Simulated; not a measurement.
# Mg2Cu3, a composed functional: a self-consistent calculation at fixed positions

Program: an electronic-structure code (development build), plane waves with its own PAW datasets. The cell is a crystal's, with a point defect. It was generated, and needn't be a real material.

## Input

Lengths are in Å, energies in eV and positions fractional. Keys for the starting density, mixing and convergence are left out.

```yaml
crystal:
  lattice:
    - [-0.011391, 3.558303, 3.618917]
    - [3.610807, -0.059836, 3.667361]
    - [3.54971, 3.54565, 0.001261]
  atoms:
    - { symbol: Mg, position: [0.360106, 0.374862, 0.379192] }
    - { symbol: Mg, position: [0.626373, 0.595628, 0.633083] }
    - { symbol: Cu, position: [0.988591, 0.977755, 0.029967] }
    - { symbol: Cu, position: [0.033357, 0.989637, 0.478905] }
    - { symbol: Cu, position: [0.01322, 0.498362, 0.987033] }
kpoints:
  mp_grid: { grid: [3, 3, 3], shift: [0, 0, 0] }
magnetization:
  spin_polarized: false
scf:
  occupations: { method: fermi_dirac }
hamiltonian:
  pseudopotentials: { kind: paw }
  xc:
    exchange: pbe
    correlation: pbe
    exx: { coeff: 0.162, omega: 0.138 }
basis:
  ecutwfc: 420
```

## Result

The hybrid ran on the mesh above. Its free energy and density were then corrected to a 4×4×4 mesh, by adding the change that a PBE run showed between the two meshes.

- Free energy: -23720.9387 eV per cell, -4744.1877 eV per atom (its zero depends on the PAW datasets)
- Valence electrons: 77
- k-points at the start of the run: 14
- Spin: not polarised

Electrons near each atom are the smooth valence density's integral over a sphere (radii in Å: Mg 1.40, Cu 1.40). The spheres may overlap, only waves up to 11 Å⁻¹ are summed, and the values aren't ionic charges.

| Atom | Electrons |
|---|---|
| Mg 1 | 8.84 |
| Mg 2 | 8.83 |
| Cu 3 | 18.44 |
| Cu 4 | 18.44 |
| Cu 5 | 18.45 |

Long-wave Fourier components of the smooth valence density, as its integral over the cell times exp(-iG·r), in electrons:

| h k l | d, Å | Re | Im |
|---|---|---|---|
| 0 1 0 | 4.226 | 3.94 | 2.06 |
| 1 0 0 | 4.152 | 38.0 | -4.07 |
| 1 1 1 | 4.133 | -5.46 | 1.50 |
| 0 0 1 | 4.131 | 5.02 | -3.48 |
| 1 1 0 | 3.642 | 15.9 | 2.28 |
| 0 1 1 | 3.585 | -14.1 | -5.23 |
| 1 0 1 | 3.581 | 14.6 | -0.65 |
| 1 2 1 | 2.572 | 0.42 | -0.76 |
| 0 1 -1 | 2.570 | -1.09 | 7.91 |
| 1 -1 0 | 2.559 | 25.8 | -3.93 |
| 1 0 -1 | 2.538 | 26.4 | 6.80 |
| 2 1 1 | 2.537 | -25.9 | 3.39 |
| 1 1 2 | 2.509 | 0.01 | -2.55 |
| 1 2 0 | 2.210 | 43.1 | 4.15 |

This state isn't known to be the ground state.
